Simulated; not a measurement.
# C2O10Cs2Na2, r2SCAN: a self-consistent calculation at fixed positions

Program: an electronic-structure code (development build), plane waves with its own PAW datasets. The cell is a known structure type with other elements put in, then strained and with its atoms displaced. It was generated, and needn't be a real material.

## Input

Lengths are in Å, energies in eV and positions fractional. Keys for the starting density, mixing and convergence are left out.

```yaml
crystal:
  lattice:
    - [5.158225, 0.088335, 0.031236]
    - [0.194279, 12.048516, -0.049933]
    - [0.028097, -0.020422, 4.896291]
  atoms:
    - { symbol: C, position: [0.996855, 0.501829, 0.467768] }
    - { symbol: C, position: [0.484145, 0.993787, 0.566945] }
    - { symbol: O, position: [0.239349, 0.001375, 0.70928] }
    - { symbol: O, position: [0.779894, 0.496609, 0.270648] }
    - { symbol: O, position: [0.729906, 0.998694, 0.705643] }
    - { symbol: O, position: [0.256657, 0.506644, 0.280226] }
    - { symbol: O, position: [0.994831, 0.790232, 0.236331] }
    - { symbol: O, position: [0.520471, 0.295198, 0.756877] }
    - { symbol: O, position: [0.98336, 0.191007, 0.260727] }
    - { symbol: O, position: [0.494908, 0.700125, 0.747461] }
    - { symbol: O, position: [0.506211, 0.000702, 0.242587] }
    - { symbol: O, position: [0.994242, 0.500957, 0.757857] }
    - { symbol: Cs, position: [0.005097, 0.996337, 0.23243] }
    - { symbol: Cs, position: [0.479906, 0.493898, 0.752335] }
    - { symbol: Na, position: [0.994093, 0.249638, 0.745878] }
    - { symbol: Na, position: [0.491429, 0.744093, 0.256966] }
kpoints:
  mp_grid: { grid: [4, 2, 4], shift: [0.5, 0.5, 0.5] }
magnetization:
  spin_polarized: false
scf:
  occupations: { method: fermi_dirac, width: 0.0154 }
  lower_state_search: "off"
hamiltonian:
  pseudopotentials: { kind: paw }
  xc: r2scan
basis:
  ecutwfc: 500
```

## Result

- Free energy: -20511.1134 eV per cell, -1281.9446 eV per atom (its zero depends on the PAW datasets)
- Energy extrapolated to zero smearing: -20511.1047 eV per cell
- Valence electrons: 104
- k-points at the start of the run: 16
- Spin: not polarised

Electrons near each atom are the smooth valence density's integral over a sphere (radii in Å: C 1.06, O 0.95, Cs 1.40, Na 1.40). The spheres may overlap, only waves up to 11 Å⁻¹ are summed, and the values aren't ionic charges.

| Atom | Electrons |
|---|---|
| C 1 | 4.11 |
| C 2 | 4.19 |
| O 3 | 5.65 |
| O 4 | 5.55 |
| O 5 | 5.62 |
| O 6 | 5.46 |
| O 7 | 5.26 |
| O 8 | 5.28 |
| O 9 | 5.31 |
| O 10 | 5.28 |
| O 11 | 5.49 |
| O 12 | 5.68 |
| Cs 13 | 6.60 |
| Cs 14 | 6.65 |
| Na 15 | 8.15 |
| Na 16 | 8.16 |

Long-wave Fourier components of the smooth valence density, as its integral over the cell times exp(-iG·r), in electrons:

| h k l | d, Å | Re | Im |
|---|---|---|---|
| 0 1 0 | 12.043 | -0.14 | 0.36 |
| 0 2 0 | 6.021 | 18.6 | -1.40 |
| 1 0 0 | 5.156 | 0.49 | 0.29 |
| 0 0 1 | 4.896 | -9.11 | 0.46 |
| 1 1 0 | 4.798 | 2.33 | -14.3 |
| 1 -1 0 | 4.684 | -2.04 | 15.0 |
| 0 1 -1 | 4.549 | -16.0 | 4.93 |
| 0 1 1 | 4.522 | 15.0 | -4.47 |
| 0 3 0 | 4.014 | 0.70 | -0.54 |
| 1 2 0 | 3.982 | -0.29 | -2.02 |
| 1 -2 0 | 3.853 | 1.61 | -0.90 |
| 0 2 -1 | 3.815 | -6.02 | 0.42 |
| 0 2 1 | 3.783 | -9.24 | 0.78 |
| 1 0 1 | 3.572 | 0.34 | -5.20 |

This state isn't known to be the ground state.
